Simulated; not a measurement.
# Ge2O10Na2Ta2, a composed functional: a self-consistent calculation at fixed positions

Program: an electronic-structure code (development build), plane waves with its own PAW datasets. The cell is strained, with displaced atoms. It was generated, and needn't be a real material.

## Input

Lengths are in Å, energies in eV and positions fractional. Keys for the starting density, mixing and convergence are left out.

```yaml
crystal:
  lattice:
    - [3.487868, 4.484928, -0.098815]
    - [3.371097, -4.395294, 0.115733]
    - [3.099925, 0.202304, -6.857159]
  atoms:
    - { symbol: Ge, position: [0.320403, 0.68097, 0.747951] }
    - { symbol: Ge, position: [0.681773, 0.320342, 0.24648] }
    - { symbol: O, position: [0.302649, 0.895551, 0.893087] }
    - { symbol: O, position: [0.110574, 0.697968, 0.617133] }
    - { symbol: O, position: [0.690825, 0.116557, 0.10455] }
    - { symbol: O, position: [0.89054, 0.295295, 0.388994] }
    - { symbol: Na, position: [0.334895, 0.666312, 0.252435] }
    - { symbol: Na, position: [0.672711, 0.332885, 0.745574] }
    - { symbol: O, position: [0.06403, 0.924162, 0.250551] }
    - { symbol: O, position: [0.931609, 0.056806, 0.75884] }
    - { symbol: Ta, position: [0.001462, 0.999153, 0.999041] }
    - { symbol: Ta, position: [0.004642, 0.004832, 0.504432] }
    - { symbol: O, position: [0.630749, 0.749509, 0.593526] }
    - { symbol: O, position: [0.244106, 0.358018, 0.915993] }
    - { symbol: O, position: [0.366581, 0.247603, 0.401966] }
    - { symbol: O, position: [0.761309, 0.628146, 0.088622] }
kpoints:
  mp_grid: { grid: [4, 4, 3], shift: [0.5, 0.0, 0.0] }
magnetization:
  spin_polarized: false
scf:
  occupations: { method: fermi_dirac }
  lower_state_search: "off"
hamiltonian:
  pseudopotentials: { kind: paw }
  xc: { exchange: rpbe, correlation: lda }
basis:
  ecutwfc: 420
```

## Result

- Free energy: -37516.8215 eV per cell, -2344.8013 eV per atom (its zero depends on the PAW datasets)
- Energy extrapolated to zero smearing: -37516.8215 eV per cell
- Valence electrons: 132
- k-points at the start of the run: 24
- Spin: not polarised

Electrons near each atom are the smooth valence density's integral over a sphere (radii in Å: Ge 1.40, O 0.95, Na 1.40, Ta 1.40). The spheres may overlap, only waves up to 11 Å⁻¹ are summed, and the values aren't ionic charges.

| Atom | Electrons |
|---|---|
| Ge 1 | 14.83 |
| Ge 2 | 15.07 |
| O 3 | 5.86 |
| O 4 | 5.83 |
| O 5 | 5.87 |
| O 6 | 5.80 |
| Na 7 | 8.30 |
| Na 8 | 8.30 |
| O 9 | 5.81 |
| O 10 | 5.87 |
| Ta 11 | 11.82 |
| Ta 12 | 11.64 |
| O 13 | 5.87 |
| O 14 | 5.82 |
| O 15 | 5.89 |
| O 16 | 5.88 |

Long-wave Fourier components of the smooth valence density, as its integral over the cell times exp(-iG·r), in electrons:

| h k l | d, Å | Re | Im |
|---|---|---|---|
| 0 0 1 | 6.859 | 0.86 | 0.28 |
| 1 0 0 | 5.123 | 9.79 | -0.15 |
| 0 1 0 | 5.103 | 9.58 | -0.30 |
| 1 0 1 | 5.082 | 12.8 | 0.98 |
| 0 1 1 | 4.870 | -12.9 | 0.29 |
| 1 -1 0 | 4.435 | 0.12 | -1.03 |
| 1 -1 1 | 3.808 | -12.3 | -0.85 |
| 1 -1 -1 | 3.646 | 11.8 | -1.40 |
| 0 1 -1 | 3.600 | 17.3 | -1.38 |
| 1 0 -1 | 3.536 | -15.2 | -0.13 |
| 1 0 2 | 3.495 | 38.0 | 0.28 |
| 0 0 2 | 3.429 | -17.7 | -0.69 |
| 1 1 1 | 3.424 | -0.21 | 0.79 |
| 0 1 2 | 3.363 | 37.3 | 0.18 |

This state isn't known to be the ground state.
